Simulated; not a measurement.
# Cd4Nd2, PBE: a self-consistent calculation at fixed positions

Program: an electronic-structure code (development build), plane waves with its own PAW datasets. The cell is a known structure type with other elements put in, then strained and with its atoms displaced. It was generated, and needn't be a real material.

## Input

Lengths are in Å, energies in eV and positions fractional. Keys for the starting density, mixing and convergence are left out.

```yaml
crystal:
  lattice:
    - [-2.432495, 3.94801, 4.256714]
    - [5.089881, 0.089765, 0.048821]
    - [2.57715, 3.968471, -4.188758]
  atoms:
    - { symbol: Cd, position: [0.192143, 0.165827, 0.877855] }
    - { symbol: Cd, position: [0.625417, 0.152908, 0.350415] }
    - { symbol: Cd, position: [0.720625, 0.843123, 0.084229] }
    - { symbol: Cd, position: [0.387039, 0.849755, 0.707268] }
    - { symbol: Nd, position: [0.782412, 0.560883, 0.670232] }
    - { symbol: Nd, position: [0.219667, 0.536782, 0.271359] }
kpoints:
  mp_grid: { grid: [3, 4, 3], shift: [0.5, 0.5, 0.5] }
magnetization:
  spin_polarized: false
scf:
  occupations: { method: fermi_dirac }
  lower_state_search: "off"
hamiltonian:
  pseudopotentials: { kind: paw }
  xc: pbe
basis:
  ecutwfc: 420
```

## Result

- Free energy: -47677.6395 eV per cell, -7946.2733 eV per atom (its zero depends on the PAW datasets)
- Energy extrapolated to zero smearing: -47676.9317 eV per cell
- Valence electrons: 108
- k-points at the start of the run: 18
- Spin: not polarised

Electrons near each atom are the smooth valence density's integral over a sphere (radii in Å: Cd 1.40, Nd 1.40). The spheres may overlap, only waves up to 11 Å⁻¹ are summed, and the values aren't ionic charges.

| Atom | Electrons |
|---|---|
| Cd 1 | 18.73 |
| Cd 2 | 18.84 |
| Cd 3 | 18.77 |
| Cd 4 | 18.87 |
| Nd 5 | 11.45 |
| Nd 6 | 11.45 |

Long-wave Fourier components of the smooth valence density, as its integral over the cell times exp(-iG·r), in electrons:

| h k l | d, Å | Re | Im |
|---|---|---|---|
| 1 0 0 | 5.836 | -18.7 | 1.86 |
| 0 0 1 | 5.743 | 6.17 | 4.89 |
| 0 1 0 | 4.400 | 18.5 | 5.07 |
| 0 1 1 | 4.350 | 3.24 | 8.31 |
| 1 -1 -1 | 4.329 | 17.0 | 3.63 |
| 1 0 -1 | 4.246 | -10.7 | -7.09 |
| 1 -1 0 | 4.211 | -6.18 | 8.92 |
| 1 0 1 | 3.956 | 31.2 | -1.35 |
| 1 1 0 | 3.077 | -21.0 | -4.42 |
| 1 -1 -2 | 3.002 | 15.2 | 3.00 |
| 1 1 1 | 3.001 | 27.9 | -9.37 |
| 0 1 -1 | 3.000 | 14.7 | 0.25 |
| 2 -1 -1 | 2.980 | -25.6 | -10.7 |
| 0 1 2 | 2.953 | 42.7 | 3.29 |

This state isn't known to be the ground state.
